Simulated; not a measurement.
# O2S6Na6P2, PBE: a self-consistent calculation at fixed positions

Program: an electronic-structure code (development build), plane waves with its own PAW datasets. The cell is strained, with displaced atoms. It was generated, and needn't be a real material.

## Input

Lengths are in Å, energies in eV and positions fractional. Keys for the starting density, mixing and convergence are left out.

```yaml
crystal:
  lattice:
    - [4.873374, 5.926552, -0.049247]
    - [4.852323, -5.909213, -0.137438]
    - [0.116447, -0.045312, -5.939317]
  atoms:
    - { symbol: O, position: [0.798651, 0.190829, 0.380922] }
    - { symbol: O, position: [0.197928, 0.818447, 0.87212] }
    - { symbol: S, position: [0.629522, 0.391844, 0.737797] }
    - { symbol: S, position: [0.386637, 0.612608, 0.236745] }
    - { symbol: Na, position: [0.320783, 0.081915, 0.760239] }
    - { symbol: Na, position: [0.666313, 0.906444, 0.241768] }
    - { symbol: Na, position: [0.906538, 0.69171, 0.756739] }
    - { symbol: Na, position: [0.070113, 0.328141, 0.247343] }
    - { symbol: S, position: [0.688489, 0.968736, 0.773553] }
    - { symbol: S, position: [0.305995, 0.039308, 0.276081] }
    - { symbol: S, position: [0.054388, 0.324608, 0.767201] }
    - { symbol: S, position: [0.957909, 0.697732, 0.277809] }
    - { symbol: P, position: [0.80083, 0.200297, 0.643301] }
    - { symbol: P, position: [0.207974, 0.790023, 0.138761] }
    - { symbol: Na, position: [0.367208, 0.624621, 0.691598] }
    - { symbol: Na, position: [0.630974, 0.377633, 0.201274] }
kpoints:
  mp_grid: { grid: [3, 3, 3], shift: [0.5, 0.5, 0.5] }
magnetization:
  spin_polarized: false
scf:
  occupations: { method: fermi_dirac, width: 0.0478 }
  lower_state_search: "off"
hamiltonian:
  pseudopotentials: { kind: paw }
  xc: pbe
basis:
  ecutwfc: 420
```

## Result

- Free energy: -16991.2382 eV per cell, -1061.9524 eV per atom (its zero depends on the PAW datasets)
- Energy extrapolated to zero smearing: -16991.2382 eV per cell
- Valence electrons: 112
- k-points at the start of the run: 14
- Spin: not polarised

Electrons near each atom are the smooth valence density's integral over a sphere (radii in Å: O 0.95, S 1.32, Na 1.40, P 1.39). The spheres may overlap, only waves up to 11 Å⁻¹ are summed, and the values aren't ionic charges.

| Atom | Electrons |
|---|---|
| O 1 | 5.84 |
| O 2 | 5.80 |
| S 3 | 5.35 |
| S 4 | 5.38 |
| Na 5 | 8.34 |
| Na 6 | 8.26 |
| Na 7 | 8.26 |
| Na 8 | 8.29 |
| S 9 | 5.58 |
| S 10 | 5.40 |
| S 11 | 5.37 |
| S 12 | 5.44 |
| P 13 | 6.33 |
| P 14 | 6.08 |
| Na 15 | 8.24 |
| Na 16 | 8.25 |

Long-wave Fourier components of the smooth valence density, as the integral over the cell of the density times exp(-iG·r), in electrons:

| h k l | d, Å | Re | Im |
|---|---|---|---|
| 1 0 0 | 7.526 | 0.12 | 0.56 |
| 0 1 0 | 7.497 | 0.32 | 1.04 |
| 0 0 1 | 5.936 | 0.43 | 0.18 |
| 1 -1 0 | 5.917 | -14.1 | -0.05 |
| 1 1 0 | 4.860 | 5.01 | -1.31 |
| 0 1 1 | 4.746 | -5.78 | 8.18 |
| 1 0 1 | 4.707 | 7.61 | -6.29 |
| 1 0 -1 | 4.615 | -8.05 | -7.29 |
| 0 1 -1 | 4.566 | 7.79 | 5.77 |
| 1 -1 -1 | 4.223 | -9.97 | -10.2 |
| 1 -1 1 | 4.159 | 10.9 | -7.84 |
| 1 1 1 | 3.834 | -2.78 | -0.71 |
| 2 0 0 | 3.763 | -13.1 | -0.23 |
| 0 2 0 | 3.748 | -10.5 | 2.15 |

This state isn't known to be the ground state.
